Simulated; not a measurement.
# Au2Gd2, PBE +U: a self-consistent calculation at fixed positions

Program: an electronic-structure code (development build), plane waves with its own PAW datasets. The cell matches entry 2310076 of the Crystallography Open Database, at 1.037 times its volume per atom.

## Input

Lengths are in Å, energies in eV and positions fractional. Keys for the starting density, mixing and convergence are left out.

```yaml
crystal:
  lattice:
    - [7.28976542, 0.0, 0.0]
    - [0.0, 3.64488271, 0.0]
    - [0.0, 0.0, 3.64488271]
  atoms:
    - { symbol: Au, position: [0.0, 0.0, 0.0] }
    - { symbol: Au, position: [0.5, 0.0, 0.0] }
    - { symbol: Gd, position: [0.25, 0.5, 0.5] }
    - { symbol: Gd, position: [0.75, 0.5, 0.5] }
kpoints:
  mp_grid: { grid: [3, 5, 5], shift: [0.0, 0.5, 0.5] }
magnetization:
  spin_polarized: true
scf:
  occupations: { method: fermi_dirac }
hamiltonian:
  pseudopotentials: { kind: paw }
  xc: pbe
  hubbard:
    projectors: all-electron-ortho-atomic
    sites: [{ species: Gd, l: f, u_eff: 6.43 }]
basis:
  ecutwfc: 420
```

## Result

- Free energy: -44966.0474 eV per cell, -11241.5119 eV per atom (its zero depends on the PAW datasets)
- Energy extrapolated to zero smearing: -44965.9869 eV per cell
- Valence electrons: 74
- k-points at the start of the run: 12
- Spin: collinear
- Total spin moment of the cell: about 14.9 μB

Electrons near each atom are the smooth valence density's integral over a sphere (radii in Å: Au 1.40, Gd 1.40). The spheres may overlap, only waves up to 11 Å⁻¹ are summed, and the values aren't ionic charges. The spin moments are the program's own, from other spheres that don't overlap.

| Atom | Electrons | Spin moment, μB |
|---|---|---|
| Au 1 | 17.86 | 0.03 |
| Au 2 | 17.86 | 0.03 |
| Gd 3 | 15.66 | 7.20 |
| Gd 4 | 15.66 | 7.20 |

Long-wave Fourier components of the smooth valence density, as its integral over the cell times exp(-iG·r), in electrons:

| h k l | d, Å | Re | Im |
|---|---|---|---|
| 0 0 1 | 3.645 | 3.23 | 0.00 |
| 0 1 0 | 3.645 | 3.23 | 0.00 |
| 2 0 0 | 3.645 | 3.21 | 0.00 |
| 0 1 1 | 2.577 | 37.9 | 0.00 |
| 0 1 -1 | 2.577 | 37.9 | 0.00 |
| 2 0 1 | 2.577 | 37.9 | 0.00 |
| 2 0 -1 | 2.577 | 37.9 | 0.00 |
| 2 1 0 | 2.577 | 37.9 | 0.00 |
| 2 -1 0 | 2.577 | 37.9 | 0.00 |
| 2 1 1 | 2.104 | 1.01 | 0.00 |
| 2 1 -1 | 2.104 | 1.01 | 0.00 |
| 2 -1 1 | 2.104 | 1.01 | 0.00 |
| 2 -1 -1 | 2.104 | 1.01 | 0.00 |
| 0 0 2 | 1.822 | 22.9 | 0.00 |

This state isn't known to be the ground state.
